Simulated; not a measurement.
# O2ErRb, PBE: a self-consistent calculation at fixed positions

Program: an electronic-structure code (development build), plane waves with its own PAW datasets. The cell matches entry 1528050 of the Crystallography Open Database, at 0.982 times its volume per atom.

## Input

Lengths are in Å, energies in eV and positions fractional. Keys for the starting density, mixing and convergence are left out.

```yaml
crystal:
  lattice:
    - [3.429389, 0.0, 0.0]
    - [-1.714694, 2.96994, 0.0]
    - [-1.714694, 0.98998, 6.428036]
  atoms:
    - { symbol: O, position: [0.223, 0.777, 0.669] }
    - { symbol: O, position: [0.777, 0.223, 0.331] }
    - { symbol: Er, position: [0.5, 0.5, 0.5] }
    - { symbol: Rb, position: [0.0, 0.0, 0.0] }
kpoints:
  mp_grid: { grid: [6, 6, 3], shift: [0.0, 0.0, 0.5] }
magnetization:
  spin_polarized: false
scf:
  occupations: { method: fermi_dirac }
  lower_state_search: "off"
hamiltonian:
  pseudopotentials: { kind: paw }
  xc: pbe
basis:
  ecutwfc: 420
```

## Result

- Free energy: -16492.7595 eV per cell, -4123.1899 eV per atom (its zero depends on the PAW datasets)
- Energy extrapolated to zero smearing: -16492.4960 eV per cell
- Valence electrons: 43
- k-points at the start of the run: 34
- Spin: not polarised

Electrons near each atom are the smooth valence density's integral over a sphere (radii in Å: O 0.95, Er 1.40, Rb 1.40). The spheres may overlap, only waves up to 11 Å⁻¹ are summed, and the values aren't ionic charges.

| Atom | Electrons |
|---|---|
| O 1 | 5.67 |
| O 2 | 5.67 |
| Er 3 | 20.23 |
| Rb 4 | 7.53 |

Long-wave Fourier components of the smooth valence density, as its integral over the cell times exp(-iG·r), in electrons:

| h k l | d, Å | Re | Im |
|---|---|---|---|
| 0 0 1 | 6.428 | -18.0 | 0.00 |
| 0 0 2 | 3.214 | 14.6 | 0.00 |
| 0 1 0 | 2.935 | -8.69 | 0.00 |
| 1 0 0 | 2.935 | -8.69 | 0.00 |
| 1 -1 -1 | 2.935 | -8.69 | 0.00 |
| 1 0 -1 | 2.838 | 9.54 | 0.00 |
| 1 -1 0 | 2.838 | 9.54 | 0.00 |
| 0 1 1 | 2.838 | 9.54 | 0.00 |
| 0 1 -1 | 2.529 | 22.3 | 0.00 |
| 1 -1 -2 | 2.529 | 22.3 | 0.00 |
| 1 0 1 | 2.529 | 22.3 | 0.00 |
| 0 1 2 | 2.353 | -3.76 | 0.00 |
| 1 0 -2 | 2.353 | -3.76 | 0.00 |
| 1 -1 1 | 2.353 | -3.76 | 0.00 |

This state isn't known to be the ground state.
